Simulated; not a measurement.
# Te2Cu3O6Br2, PBEsol: a self-consistent calculation at fixed positions

Program: an electronic-structure code (development build), plane waves with its own PAW datasets. The cell matches entry 1535050 of the Crystallography Open Database, at 1.023 times its volume per atom.

## Input

Lengths are in Å, energies in eV and positions fractional. Keys for the starting density, mixing and convergence are left out.

```yaml
crystal:
  lattice:
    - [-8.261765, 0.0, 0.0]
    - [-1.403046, -3.162733, 4.479886]
    - [-1.403046, 3.162733, 4.479886]
  atoms:
    - { symbol: Te, position: [0.76057, 0.66206, 0.66206] }
    - { symbol: Te, position: [0.23943, 0.33794, 0.33794] }
    - { symbol: Cu, position: [0.64117, 0.08294, 0.08294] }
    - { symbol: Cu, position: [0.35883, 0.91706, 0.91706] }
    - { symbol: O, position: [0.6325, 0.3858, 0.779] }
    - { symbol: O, position: [0.3675, 0.221, 0.6142] }
    - { symbol: O, position: [0.3675, 0.6142, 0.221] }
    - { symbol: O, position: [0.6325, 0.779, 0.3858] }
    - { symbol: Cu, position: [0.5, 0.5, 0.5] }
    - { symbol: O, position: [0.3717, 0.1405, 0.1405] }
    - { symbol: O, position: [0.6283, 0.8595, 0.8595] }
    - { symbol: Br, position: [0.86042, 0.21243, 0.21243] }
    - { symbol: Br, position: [0.13958, 0.78757, 0.78757] }
kpoints:
  mp_grid: { grid: [3, 4, 4], shift: [0.0, 0.0, 0.0] }
magnetization:
  spin_polarized: false
scf:
  occupations: { method: gaussian, width: 0.0314 }
  lower_state_search: "off"
hamiltonian:
  pseudopotentials: { kind: paw }
  xc: pbesol
basis:
  ecutwfc: 420
```

## Result

- Free energy: -42401.0259 eV per cell, -3261.6174 eV per atom (its zero depends on the PAW datasets)
- Energy extrapolated to zero smearing: -42401.0239 eV per cell
- Valence electrons: 139
- k-points at the start of the run: 17
- Spin: not polarised

Electrons near each atom are the smooth valence density's integral over a sphere (radii in Å: Te 1.40, Cu 1.40, O 0.95, Br 1.40). The spheres may overlap, only waves up to 11 Å⁻¹ are summed, and the values aren't ionic charges.

| Atom | Electrons |
|---|---|
| Te 1 | 14.65 |
| Te 2 | 14.65 |
| Cu 3 | 18.82 |
| Cu 4 | 18.82 |
| O 5 | 5.70 |
| O 6 | 5.70 |
| O 7 | 5.70 |
| O 8 | 5.70 |
| Cu 9 | 18.92 |
| O 10 | 5.70 |
| O 11 | 5.70 |
| Br 12 | 6.01 |
| Br 13 | 6.01 |

Long-wave Fourier components of the smooth valence density, as its integral over the cell times exp(-iG·r), in electrons:

| h k l | d, Å | Re | Im |
|---|---|---|---|
| 1 0 0 | 7.884 | -54.7 | 0.00 |
| 0 0 1 | 5.168 | 2.39 | 0.00 |
| 0 1 0 | 5.168 | 2.39 | 0.00 |
| 1 0 1 | 4.710 | -10.6 | 0.00 |
| 1 1 0 | 4.710 | -10.6 | 0.00 |
| 1 1 1 | 4.518 | 13.7 | 0.00 |
| 0 1 1 | 4.480 | 22.7 | 0.00 |
| 1 0 -1 | 4.016 | 6.90 | 0.00 |
| 1 -1 0 | 4.016 | 6.90 | 0.00 |
| 2 0 0 | 3.942 | -16.5 | 0.00 |
| 2 1 1 | 3.528 | -5.44 | 0.00 |
| 1 -1 -1 | 3.474 | -81.5 | 0.00 |
| 2 0 1 | 3.433 | -9.99 | 0.00 |
| 2 1 0 | 3.433 | -9.99 | 0.00 |

This state isn't known to be the ground state.
